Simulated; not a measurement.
# IAg3S, a composed functional: a self-consistent calculation at fixed positions

Program: an electronic-structure code (development build), plane waves with its own PAW datasets. The cell is a crystal's, with a point defect. It was generated, and needn't be a real material.

## Input

Lengths are in Å, energies in eV and positions fractional. Keys for the starting density, mixing and convergence are left out.

```yaml
crystal:
  lattice:
    - [4.822605, -0.036577, -0.088506]
    - [-0.036577, 4.995082, 0.026568]
    - [-0.088506, 0.026568, 4.954366]
  atoms:
    - { symbol: I, position: [0.477115, 0.498078, 0.014177] }
    - { symbol: Ag, position: [0.967488, 0.507048, 0.427609] }
    - { symbol: Ag, position: [0.507679, 0.978916, 0.513511] }
    - { symbol: S, position: [0.474526, 0.501295, 0.545946] }
    - { symbol: Ag, position: [0.985486, 0.987124, 0.003344] }
kpoints:
  mp_grid: { grid: [4, 4, 4], shift: [0.0, 0.5, 0.5] }
magnetization:
  spin_polarized: false
scf:
  occupations: { method: fermi_dirac, width: 0.0771 }
  lower_state_search: "off"
hamiltonian:
  pseudopotentials: { kind: paw }
  xc: { exchange: { b88: 0.6, rpw86: 0.4 }, correlation: pbe }
basis:
  ecutwfc: 420
```

## Result

- Free energy: -31313.4491 eV per cell, -6262.6898 eV per atom (its zero depends on the PAW datasets)
- Energy extrapolated to zero smearing: -31313.4253 eV per cell
- Valence electrons: 80
- k-points at the start of the run: 32
- Spin: not polarised

Electrons near each atom are the smooth valence density's integral over a sphere (radii in Å: I 1.40, Ag 1.40, S 1.32). The spheres may overlap, only waves up to 11 Å⁻¹ are summed, and the values aren't ionic charges.

| Atom | Electrons |
|---|---|
| I 1 | 15.18 |
| Ag 2 | 18.00 |
| Ag 3 | 17.99 |
| S 4 | 5.65 |
| Ag 5 | 17.83 |

Long-wave Fourier components of the smooth valence density, as its integral over the cell times exp(-iG·r), in electrons:

| h k l | d, Å | Re | Im |
|---|---|---|---|
| 0 1 0 | 4.995 | -2.02 | 4.04 |
| 0 0 1 | 4.952 | -4.99 | -6.02 |
| 1 0 0 | 4.820 | -1.94 | 2.86 |
| 0 1 1 | 3.535 | 4.59 | 5.67 |
| 1 0 -1 | 3.518 | 6.16 | 4.33 |
| 0 1 -1 | 3.498 | 4.31 | -8.50 |
| 1 -1 0 | 3.494 | 1.13 | 1.25 |
| 1 1 0 | 3.443 | 0.41 | 1.23 |
| 1 0 1 | 3.393 | 8.39 | -10.2 |
| 1 -1 -1 | 2.901 | 44.0 | -2.25 |
| 1 1 -1 | 2.852 | 42.7 | 2.19 |
| 1 -1 1 | 2.811 | 40.0 | 5.15 |
| 1 1 1 | 2.803 | 40.8 | 9.66 |
| 0 2 0 | 2.497 | 42.1 | 3.83 |

This state isn't known to be the ground state.
